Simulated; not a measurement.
# Al4Ru2, BLYP: a self-consistent calculation at fixed positions

Program: an electronic-structure code (development build), plane waves with its own PAW datasets. The cell is a crystal's, with a point defect. It was generated, and needn't be a real material.

## Input

Lengths are in Å, energies in eV and positions fractional. Keys for the starting density, mixing and convergence are left out.

```yaml
crystal:
  lattice:
    - [-2.821361, 2.738364, 2.402774]
    - [2.839324, -2.70088, 2.380866]
    - [2.837104, 2.716623, -2.360707]
  atoms:
    - { symbol: Al, position: [0.679667, 0.184787, 0.837822] }
    - { symbol: Al, position: [0.178102, 0.341176, 0.506773] }
    - { symbol: Al, position: [0.305927, 0.829782, 0.146914] }
    - { symbol: Ru, position: [0.804909, 0.640304, 0.492411] }
    - { symbol: Al, position: [0.251984, 0.285416, 0.007305] }
    - { symbol: Ru, position: [0.75804, 0.752747, 0.012159] }
kpoints:
  mp_grid: { grid: [5, 5, 5], shift: [0.0, 0.0, 0.0] }
magnetization:
  spin_polarized: false
scf:
  occupations: { method: gaussian, width: 0.2779 }
  lower_state_search: "off"
hamiltonian:
  pseudopotentials: { kind: paw }
  xc: blyp
basis:
  ecutwfc: 420
```

## Result

- Free energy: -13943.5763 eV per cell, -2323.9294 eV per atom (its zero depends on the PAW datasets)
- Energy extrapolated to zero smearing: -13943.5023 eV per cell
- Valence electrons: 44
- k-points at the start of the run: 63
- Spin: not polarised

Electrons near each atom are the smooth valence density's integral over a sphere (radii in Å: Al 1.40, Ru 1.40). The spheres may overlap, only waves up to 11 Å⁻¹ are summed, and the values aren't ionic charges.

| Atom | Electrons |
|---|---|
| Al 1 | 2.82 |
| Al 2 | 2.85 |
| Al 3 | 2.93 |
| Ru 4 | 15.74 |
| Al 5 | 3.64 |
| Ru 6 | 16.36 |

Long-wave Fourier components of the smooth valence density, as its integral over the cell times exp(-iG·r), in electrons:

| h k l | d, Å | Re | Im |
|---|---|---|---|
| 0 0 1 | 3.944 | 1.50 | -1.43 |
| 1 -1 0 | 3.922 | 17.4 | -9.49 |
| 0 1 0 | 3.671 | -7.00 | 18.2 |
| 1 0 -1 | 3.645 | -3.95 | 0.71 |
| 1 0 0 | 3.624 | 4.05 | 19.9 |
| 0 1 -1 | 3.569 | 5.40 | 2.19 |
| 1 -1 -1 | 2.838 | 4.71 | 8.33 |
| 1 -1 1 | 2.727 | 3.64 | 6.16 |
| 1 1 -1 | 2.392 | -0.20 | 2.19 |
| 0 1 1 | 2.244 | 5.30 | 1.74 |
| 2 -1 -1 | 2.225 | -6.65 | 5.84 |
| 1 -2 0 | 2.223 | -6.81 | -5.76 |
| 1 0 -2 | 2.220 | 2.29 | 13.1 |
| 1 0 1 | 2.206 | -1.02 | 0.22 |

This state isn't known to be the ground state.
